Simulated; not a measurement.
# CsHgCl3, PBE: a self-consistent calculation at fixed positions

Program: an electronic-structure code (development build), plane waves with its own PAW datasets. The cell is a known structure type with other elements put in, then strained and with its atoms displaced. It was generated, and needn't be a real material.

## Input

Lengths are in Å, energies in eV and positions fractional. Keys for the starting density, mixing and convergence are left out.

```yaml
crystal:
  lattice:
    - [5.350688, -0.002403, -0.028789]
    - [-0.002403, 5.37992, 0.052911]
    - [-0.028789, 0.052911, 5.299888]
  atoms:
    - { symbol: Cs, position: [0.983833, 0.036306, 0.92704] }
    - { symbol: Hg, position: [0.439027, 0.496937, 0.470043] }
    - { symbol: Cl, position: [0.969214, 0.512634, 0.517843] }
    - { symbol: Cl, position: [0.563401, 0.010645, 0.470632] }
    - { symbol: Cl, position: [0.494854, 0.489114, 0.024645] }
kpoints:
  mp_grid: { grid: [4, 4, 4], shift: [0.0, 0.5, 0.0] }
magnetization:
  spin_polarized: false
scf:
  occupations: { method: fermi_dirac }
  lower_state_search: "off"
hamiltonian:
  pseudopotentials: { kind: paw }
  xc: pbe
basis:
  ecutwfc: 420
```

## Result

- Free energy: -22728.2239 eV per cell, -4545.6448 eV per atom (its zero depends on the PAW datasets)
- Energy extrapolated to zero smearing: -22728.2214 eV per cell
- Valence electrons: 50
- k-points at the start of the run: 32
- Spin: not polarised

Electrons near each atom are the smooth valence density's integral over a sphere (radii in Å: Cs 1.40, Hg 1.40, Cl 1.28). The spheres may overlap, only waves up to 11 Å⁻¹ are summed, and the values aren't ionic charges.

| Atom | Electrons |
|---|---|
| Cs 1 | 6.69 |
| Hg 2 | 18.46 |
| Cl 3 | 6.20 |
| Cl 4 | 6.18 |
| Cl 5 | 6.24 |

Long-wave Fourier components of the smooth valence density, as its integral over the cell times exp(-iG·r), in electrons:

| h k l | d, Å | Re | Im |
|---|---|---|---|
| 0 1 0 | 5.379 | -16.6 | -2.03 |
| 1 0 0 | 5.351 | -14.9 | -2.54 |
| 0 0 1 | 5.299 | -16.7 | -1.75 |
| 0 1 1 | 3.813 | 13.9 | 3.01 |
| 1 -1 0 | 3.795 | 13.5 | 6.73 |
| 1 1 0 | 3.792 | 13.6 | 7.19 |
| 1 0 -1 | 3.785 | 13.3 | -3.48 |
| 1 0 1 | 3.745 | 11.2 | 9.37 |
| 0 1 -1 | 3.738 | 13.3 | -4.89 |
| 1 -1 -1 | 3.117 | 0.94 | -2.66 |
| 1 1 1 | 3.093 | 3.27 | -7.33 |
| 1 1 -1 | 3.075 | 0.18 | -4.90 |
| 1 -1 1 | 3.054 | 2.10 | -5.11 |
| 0 2 0 | 2.690 | 22.1 | -1.04 |

This state isn't known to be the ground state.
